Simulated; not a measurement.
# S2Cr, PBE with spin-orbit coupling: a self-consistent calculation at fixed positions

Program: an electronic-structure code (development build), plane waves with its own PAW datasets. The cell is a crystal's, with a point defect. It was generated, and needn't be a real material.

## Input

Lengths are in Å, energies in eV and positions fractional. Keys for the starting density, mixing and convergence are left out.

```yaml
crystal:
  lattice:
    - [3.49092, -0.001021, -0.001339]
    - [-1.74852, 0.98898, 7.126698]
    - [-1.744576, -2.988128, 0.003915]
  atoms:
    - { symbol: S, position: [0.750404, 0.181875, 0.345131] }
    - { symbol: Cr, position: [0.020897, 0.981874, 0.973667], spin: 3, spin_axis: [-0.50629, -0.67981, 0.5306] }
    - { symbol: S, position: [0.111053, 0.828491, 0.58107] }
kpoints:
  mp_grid: { grid: [6, 3, 6], shift: [0.0, 0.5, 0.5] }
magnetization:
  noncollinear: true
  spin_orbit: true
scf:
  occupations: { method: fermi_dirac }
hamiltonian:
  pseudopotentials: { kind: paw_fr }
  xc: pbe
basis:
  ecutwfc: 420
```

## Result

- Free energy: -5182.7976 eV per cell, -1727.5992 eV per atom (its zero depends on the PAW datasets)
- Energy extrapolated to zero smearing: -5182.7716 eV per cell
- Valence electrons: 26
- k-points at the start of the run: 108
- Spin: spinor wavefunctions
- Total spin moment of the cell: about (-1.0, -1.4, 1.1) μB

Electrons near each atom are the smooth valence density's integral over a sphere (radii in Å: S 1.32, Cr 1.40). The spheres may overlap, only waves up to 11 Å⁻¹ are summed, and the values aren't ionic charges. The spin moments are the program's own, under a smooth weight round each atom that overlaps its neighbours', so an atom can show some of a neighbour's spin and they needn't add up to the total.

| Atom | Electrons | Spin moment (x, y, z), μB |
|---|---|---|
| S 1 | 5.24 | 0.05, 0.07, -0.05 |
| Cr 2 | 13.87 | -1.01, -1.36, 1.06 |
| S 3 | 5.63 | -0.02, -0.02, 0.02 |

Long-wave Fourier components of the smooth valence density, as the integral over the cell of the density times exp(-iG·r), in electrons:

| h k l | d, Å | Re | Im |
|---|---|---|---|
| 0 1 0 | 7.127 | 17.3 | 1.26 |
| 0 2 0 | 3.563 | 6.12 | 2.60 |
| 1 -1 0 | 2.986 | 6.17 | -3.79 |
| 1 0 -1 | 2.983 | 4.21 | -3.77 |
| 0 0 1 | 2.961 | 5.48 | 0.68 |
| 1 0 0 | 2.902 | 10.9 | -0.37 |
| 1 -1 -1 | 2.902 | 7.95 | -3.74 |
| 0 1 -1 | 2.877 | 10.4 | -0.83 |
| 1 -2 0 | 2.626 | 4.49 | -4.97 |
| 1 1 -1 | 2.623 | 5.34 | -2.17 |
| 0 1 1 | 2.611 | 4.48 | 1.61 |
| 1 -2 -1 | 2.465 | 9.65 | -3.25 |
| 1 1 0 | 2.465 | 11.2 | 1.20 |
| 0 2 -1 | 2.447 | 11.2 | -0.48 |

This state isn't known to be the ground state.
